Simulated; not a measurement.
# Nb8O24K8, PBE +U: a self-consistent calculation at fixed positions

Program: an electronic-structure code (development build), plane waves with its own PAW datasets. The cell is a crystal's, with a point defect. It was generated, and needn't be a real material.

## Input

Lengths are in Å, energies in eV and positions fractional. Keys for the starting density, mixing and convergence are left out.

```yaml
crystal:
  lattice:
    - [8.14492463, 0.0, 0.0]
    - [0.0, 8.14492463, 0.0]
    - [0.0, 0.0, 8.14492463]
  atoms:
    - { symbol: Nb, position: [0.0, 0.0, 0.0], spin: 1.0 }
    - { symbol: Nb, position: [0.0, 0.0, 0.5] }
    - { symbol: Nb, position: [0.0, 0.5, 0.0] }
    - { symbol: Nb, position: [0.0, 0.5, 0.5] }
    - { symbol: Nb, position: [0.5, 0.0, 0.0] }
    - { symbol: Nb, position: [0.5, 0.0, 0.5] }
    - { symbol: Nb, position: [0.5, 0.5, 0.0] }
    - { symbol: Nb, position: [0.5, 0.5, 0.5] }
    - { symbol: O, position: [0.263235633, 0.0, 0.0] }
    - { symbol: O, position: [0.25, 0.0, 0.5] }
    - { symbol: O, position: [0.25, 0.5, 0.0] }
    - { symbol: O, position: [0.25, 0.5, 0.5] }
    - { symbol: O, position: [0.736764367, 0.0, 0.0] }
    - { symbol: O, position: [0.75, 0.0, 0.5] }
    - { symbol: O, position: [0.75, 0.5, 0.0] }
    - { symbol: O, position: [0.75, 0.5, 0.5] }
    - { symbol: O, position: [0.0, 0.263235633, 0.0] }
    - { symbol: O, position: [0.0, 0.25, 0.5] }
    - { symbol: O, position: [0.0, 0.736764367, 0.0] }
    - { symbol: O, position: [0.0, 0.75, 0.5] }
    - { symbol: O, position: [0.5, 0.25, 0.0] }
    - { symbol: O, position: [0.5, 0.25, 0.5] }
    - { symbol: O, position: [0.5, 0.75, 0.0] }
    - { symbol: O, position: [0.5, 0.75, 0.5] }
    - { symbol: O, position: [0.0, 0.0, 0.263235633] }
    - { symbol: O, position: [0.0, 0.0, 0.736764367] }
    - { symbol: O, position: [0.0, 0.5, 0.25] }
    - { symbol: O, position: [0.0, 0.5, 0.75] }
    - { symbol: O, position: [0.5, 0.0, 0.25] }
    - { symbol: O, position: [0.5, 0.0, 0.75] }
    - { symbol: O, position: [0.5, 0.5, 0.25] }
    - { symbol: O, position: [0.5, 0.5, 0.75] }
    - { symbol: K, position: [0.25, 0.25, 0.25] }
    - { symbol: K, position: [0.25, 0.25, 0.75] }
    - { symbol: K, position: [0.25, 0.75, 0.25] }
    - { symbol: K, position: [0.25, 0.75, 0.75] }
    - { symbol: K, position: [0.75, 0.25, 0.25] }
    - { symbol: K, position: [0.75, 0.25, 0.75] }
    - { symbol: K, position: [0.75, 0.75, 0.25] }
    - { symbol: K, position: [0.75, 0.75, 0.75] }
kpoints:
  mp_grid: { grid: [3, 3, 3], shift: [0.5, 0.5, 0.5] }
magnetization:
  spin_polarized: true
scf:
  occupations: { method: fermi_dirac }
hamiltonian:
  pseudopotentials: { kind: paw }
  xc: pbe
  hubbard:
    projectors: all-electron-ortho-atomic
    sites: [{ species: Nb, l: d, u_eff: 3.86 }]
basis:
  ecutwfc: 420
total_charge: -1
```

## Result

- Free energy: -62336.7338 eV per cell, -1558.4183 eV per atom (its zero depends on the PAW datasets)
- Energy extrapolated to zero smearing: -62336.7273 eV per cell
- Valence electrons: 321
- k-points at the start of the run: 14 (the crystal's symmetry wasn't imposed)
- Spin: collinear

Electrons near each atom are the smooth valence density's integral over a sphere (radii in Å: Nb 1.40, O 0.95, K 1.40). The spheres may overlap, only waves up to 11 Å⁻¹ are summed, and the values aren't ionic charges. The spin moments are the program's own, from other spheres that don't overlap.

| Atom | Electrons | Spin moment, μB |
|---|---|---|
| Nb 1 | 11.20 | 0.51 |
| Nb 2 | 11.90 | 0.02 |
| Nb 3 | 11.90 | 0.02 |
| Nb 4 | 11.61 | 0.01 |
| Nb 5 | 11.90 | 0.02 |
| Nb 6 | 11.61 | 0.01 |
| Nb 7 | 11.61 | 0.01 |
| Nb 8 | 11.60 | 0.00 |
| O 9 | 5.75 | -0.01 |
| O 10 | 5.74 | 0.00 |
| O 11 | 5.74 | 0.00 |
| O 12 | 5.74 | 0.00 |
| O 13 | 5.75 | -0.01 |
| O 14 | 5.74 | 0.00 |
| O 15 | 5.74 | 0.00 |
| O 16 | 5.74 | 0.00 |
| O 17 | 5.75 | -0.01 |
| O 18 | 5.74 | 0.00 |
| O 19 | 5.75 | -0.01 |
| O 20 | 5.74 | 0.00 |
| O 21 | 5.74 | 0.00 |
| O 22 | 5.74 | 0.00 |
| O 23 | 5.74 | 0.00 |
| O 24 | 5.74 | 0.00 |
| O 25 | 5.75 | -0.01 |
| O 26 | 5.75 | -0.01 |
| O 27 | 5.74 | 0.00 |
| O 28 | 5.74 | 0.00 |
| O 29 | 5.74 | 0.00 |
| O 30 | 5.74 | 0.00 |
| O 31 | 5.74 | 0.00 |
| O 32 | 5.74 | 0.00 |
| K 33 | 7.91 | 0.00 |
| K 34 | 7.91 | 0.00 |
| K 35 | 7.91 | 0.00 |
| K 36 | 7.91 | 0.00 |
| K 37 | 7.91 | 0.00 |
| K 38 | 7.91 | 0.00 |
| K 39 | 7.91 | 0.00 |
| K 40 | 7.91 | 0.00 |

Long-wave Fourier components of the smooth valence density, as its integral over the cell times exp(-iG·r), in electrons:

| h k l | d, Å | Re | Im |
|---|---|---|---|
| 0 0 1 | 8.145 | -0.91 | 0.00 |
| 0 1 0 | 8.145 | -0.91 | 0.00 |
| 1 0 0 | 8.145 | -0.91 | 0.00 |
| 0 1 1 | 5.759 | -1.89 | 0.00 |
| 0 1 -1 | 5.759 | -1.92 | 0.00 |
| 1 0 1 | 5.759 | -1.92 | 0.00 |
| 1 0 -1 | 5.759 | -1.89 | 0.00 |
| 1 1 0 | 5.759 | -1.89 | 0.00 |
| 1 -1 0 | 5.759 | -1.92 | 0.00 |
| 1 1 1 | 4.702 | -2.72 | 0.00 |
| 1 1 -1 | 4.702 | -2.72 | 0.00 |
| 1 -1 1 | 4.702 | -2.77 | 0.00 |
| 1 -1 -1 | 4.702 | -2.72 | 0.00 |
| 0 0 2 | 4.072 | 59.5 | 0.00 |

This state isn't known to be the ground state.
